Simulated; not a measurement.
# Ba2Cd2F8, a composed functional: a self-consistent calculation at fixed positions

Program: an electronic-structure code (development build), plane waves with its own PAW datasets. The cell is a known structure type with other elements put in, then strained and with its atoms displaced. It was generated, and needn't be a real material.

## Input

Lengths are in Å, energies in eV and positions fractional. Keys for the starting density, mixing and convergence are left out.

```yaml
crystal:
  lattice:
    - [4.433766, -0.053194, -0.005704]
    - [2.312071, -7.647709, 0.061016]
    - [0.008113, 0.050767, -6.166579]
  atoms:
    - { symbol: Ba, position: [0.852878, 0.309452, 0.546353] }
    - { symbol: Ba, position: [0.157644, 0.686756, 0.051202] }
    - { symbol: Cd, position: [0.402462, 0.172563, 0.013814] }
    - { symbol: Cd, position: [0.589134, 0.830388, 0.49846] }
    - { symbol: F, position: [0.346752, 0.325399, 0.287259] }
    - { symbol: F, position: [0.662301, 0.672308, 0.792225] }
    - { symbol: F, position: [0.303534, 0.395352, 0.803582] }
    - { symbol: F, position: [0.721984, 0.599431, 0.316385] }
    - { symbol: F, position: [0.467562, 0.076627, 0.662004] }
    - { symbol: F, position: [0.535629, 0.928659, 0.163306] }
    - { symbol: F, position: [0.927676, 0.154524, 0.980092] }
    - { symbol: F, position: [0.072454, 0.842979, 0.497775] }
kpoints:
  mp_grid: { grid: [4, 3, 3], shift: [0.5, 0.5, 0.0] }
magnetization:
  spin_polarized: false
scf:
  occupations: { method: fermi_dirac }
  lower_state_search: "off"
hamiltonian:
  pseudopotentials: { kind: paw }
  xc: { exchange: rpbe, correlation: lda }
total_charge: -1
basis:
  ecutwfc: 420
```

## Result

- Free energy: -35243.4197 eV per cell, -2936.9516 eV per atom (its zero depends on the PAW datasets)
- Energy extrapolated to zero smearing: -35243.3991 eV per cell
- Valence electrons: 117
- k-points at the start of the run: 18
- Spin: not polarised

Electrons near each atom are the smooth valence density's integral over a sphere (radii in Å: Ba 1.40, Cd 1.40, F 0.96). The spheres may overlap, only waves up to 11 Å⁻¹ are summed, and the values aren't ionic charges.

| Atom | Electrons |
|---|---|
| Ba 1 | 7.35 |
| Ba 2 | 7.35 |
| Cd 3 | 19.00 |
| Cd 4 | 18.96 |
| F 5 | 6.78 |
| F 6 | 6.75 |
| F 7 | 6.77 |
| F 8 | 6.78 |
| F 9 | 6.77 |
| F 10 | 6.78 |
| F 11 | 6.74 |
| F 12 | 6.74 |

Long-wave Fourier components of the smooth valence density, as its integral over the cell times exp(-iG·r), in electrons:

| h k l | d, Å | Re | Im |
|---|---|---|---|
| 0 1 0 | 7.619 | 14.2 | -0.61 |
| 0 0 1 | 6.166 | -0.54 | -1.02 |
| 0 1 -1 | 4.832 | -4.11 | -25.8 |
| 0 1 1 | 4.754 | 4.02 | -26.7 |
| 1 1 0 | 4.285 | -34.7 | 0.22 |
| 1 0 0 | 4.229 | -31.5 | -0.33 |
| 0 2 0 | 3.809 | -24.6 | -0.16 |
| 1 1 -1 | 3.522 | -0.26 | 12.7 |
| 1 1 1 | 3.515 | 0.71 | 17.1 |
| 1 0 1 | 3.499 | -0.04 | -17.2 |
| 1 0 -1 | 3.475 | 0.00 | -19.4 |
| 1 2 0 | 3.381 | 5.32 | -0.18 |
| 1 -1 0 | 3.300 | 7.87 | -0.91 |
| 0 2 -1 | 3.265 | -5.28 | -33.4 |

This state isn't known to be the ground state.
